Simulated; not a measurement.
# Sb2Sr2Se2Ag2, PBE: a self-consistent calculation at fixed positions

Program: an electronic-structure code (development build), plane waves with its own PAW datasets. The cell is a known structure type with other elements put in, at an estimated volume. It was generated, and needn't be a real material.

## Input

Lengths are in Å, energies in eV and positions fractional. Keys for the starting density, mixing and convergence are left out.

```yaml
crystal:
  lattice:
    - [4.4436, 0.0, 0.0]
    - [0.0, 4.4436, 0.0]
    - [0.0, 0.0, 9.67027]
  atoms:
    - { symbol: Sb, position: [0.25, 0.75, 0.5] }
    - { symbol: Sb, position: [0.75, 0.25, 0.5] }
    - { symbol: Sr, position: [0.25, 0.25, 0.1601] }
    - { symbol: Sr, position: [0.75, 0.75, 0.8399] }
    - { symbol: Se, position: [0.25, 0.25, 0.6708] }
    - { symbol: Se, position: [0.75, 0.75, 0.3292] }
    - { symbol: Ag, position: [0.25, 0.75, 0.0] }
    - { symbol: Ag, position: [0.75, 0.25, 0.0] }
kpoints:
  mp_grid: { grid: [4, 4, 2], shift: [0.5, 0.5, 0.5] }
magnetization:
  spin_polarized: false
scf:
  occupations: { method: fermi_dirac }
  lower_state_search: "off"
hamiltonian:
  pseudopotentials: { kind: paw }
  xc: pbe
basis:
  ecutwfc: 420
```

## Result

- Free energy: -46173.4092 eV per cell, -5771.6761 eV per atom (its zero depends on the PAW datasets)
- Energy extrapolated to zero smearing: -46173.3235 eV per cell
- Valence electrons: 120
- k-points at the start of the run: 3
- Spin: not polarised

Electrons near each atom are the smooth valence density's integral over a sphere (radii in Å: Sb 1.40, Sr 1.40, Se 1.40, Ag 1.40). The spheres may overlap, only waves up to 11 Å⁻¹ are summed, and the values aren't ionic charges.

| Atom | Electrons |
|---|---|
| Sb 1 | 13.11 |
| Sb 2 | 13.11 |
| Sr 3 | 8.26 |
| Sr 4 | 8.26 |
| Se 5 | 15.06 |
| Se 6 | 15.06 |
| Ag 7 | 18.28 |
| Ag 8 | 18.28 |

Long-wave Fourier components of the smooth valence density, as its integral over the cell times exp(-iG·r), in electrons:

| h k l | d, Å | Re | Im |
|---|---|---|---|
| 0 0 1 | 9.670 | 3.36 | 0.00 |
| 0 0 2 | 4.835 | 35.1 | 0.00 |
| 0 1 1 | 4.038 | 12.0 | 0.00 |
| 0 1 -1 | 4.038 | -12.0 | 0.00 |
| 1 0 1 | 4.038 | 12.0 | 0.00 |
| 1 0 -1 | 4.038 | -12.0 | 0.00 |
| 0 1 2 | 3.272 | -28.4 | 0.00 |
| 0 1 -2 | 3.272 | 28.4 | 0.00 |
| 1 0 2 | 3.272 | -28.4 | 0.00 |
| 1 0 -2 | 3.272 | 28.4 | 0.00 |
| 0 0 3 | 3.223 | 20.5 | 0.00 |
| 1 1 0 | 3.142 | 12.2 | 0.00 |
| 1 -1 0 | 3.142 | -12.2 | 0.00 |
| 1 1 1 | 2.988 | 13.0 | 0.00 |

This state isn't known to be the ground state.
